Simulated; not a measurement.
# Er4Pr2, r2SCAN: a self-consistent calculation at fixed positions

Program: an electronic-structure code (development build), plane waves with its own PAW datasets. The cell is a known structure type with other elements put in, at an estimated volume. It was generated, and needn't be a real material.

## Input

Lengths are in Å, energies in eV and positions fractional. Keys for the starting density, mixing and convergence are left out.

```yaml
crystal:
  lattice:
    - [0.0, 4.35501628, 4.35501628]
    - [4.35501628, 0.0, 4.35501628]
    - [4.35501628, 4.35501628, 0.0]
  atoms:
    - { symbol: Er, position: [0.625, 0.625, 0.625] }
    - { symbol: Er, position: [0.125, 0.625, 0.625] }
    - { symbol: Er, position: [0.625, 0.625, 0.125] }
    - { symbol: Er, position: [0.625, 0.125, 0.625] }
    - { symbol: Pr, position: [0.0, 0.0, 0.0] }
    - { symbol: Pr, position: [0.25, 0.25, 0.25] }
kpoints:
  mp_grid: { grid: [4, 4, 4], shift: [0.0, 0.0, 0.0] }
magnetization:
  spin_polarized: false
scf:
  occupations: { method: gaussian, width: 0.2834 }
  lower_state_search: standard
hamiltonian:
  pseudopotentials: { kind: paw }
  xc: r2scan
basis:
  ecutwfc: 500
```

## Result

- Free energy: -62279.7055 eV per cell, -10379.9509 eV per atom (its zero depends on the PAW datasets)
- Energy extrapolated to zero smearing: -62278.7256 eV per cell
- Valence electrons: 114
- k-points at the start of the run: 36 (the crystal's symmetry wasn't imposed)
- Spin: not polarised

Electrons near each atom are the smooth valence density's integral over a sphere (radii in Å: Er 1.40, Pr 1.40). The spheres may overlap, only waves up to 11 Å⁻¹ are summed, and the values aren't ionic charges.

| Atom | Electrons |
|---|---|
| Er 1 | 20.24 |
| Er 2 | 20.24 |
| Er 3 | 20.23 |
| Er 4 | 20.24 |
| Pr 5 | 10.44 |
| Pr 6 | 10.44 |

Long-wave Fourier components of the smooth valence density, as its integral over the cell times exp(-iG·r), in electrons:

| h k l | d, Å | Re | Im |
|---|---|---|---|
| 0 0 1 | 5.029 | -16.9 | 16.9 |
| 0 1 0 | 5.029 | -16.9 | 16.9 |
| 1 0 0 | 5.029 | -16.9 | 16.9 |
| 1 1 1 | 5.029 | -16.9 | -16.9 |
| 0 1 -1 | 3.079 | 11.6 | 0.00 |
| 1 0 -1 | 3.079 | 11.6 | 0.00 |
| 1 1 2 | 3.079 | 11.6 | 0.00 |
| 1 2 1 | 3.079 | 11.6 | 0.00 |
| 1 -1 0 | 3.079 | 11.6 | 0.00 |
| 2 1 1 | 3.079 | 11.6 | 0.00 |
| 0 1 2 | 2.626 | 23.2 | 23.2 |
| 0 2 1 | 2.626 | 23.2 | 23.2 |
| 1 0 2 | 2.626 | 23.1 | 23.1 |
| 1 1 -1 | 2.626 | 23.1 | -23.1 |

This state isn't known to be the ground state.
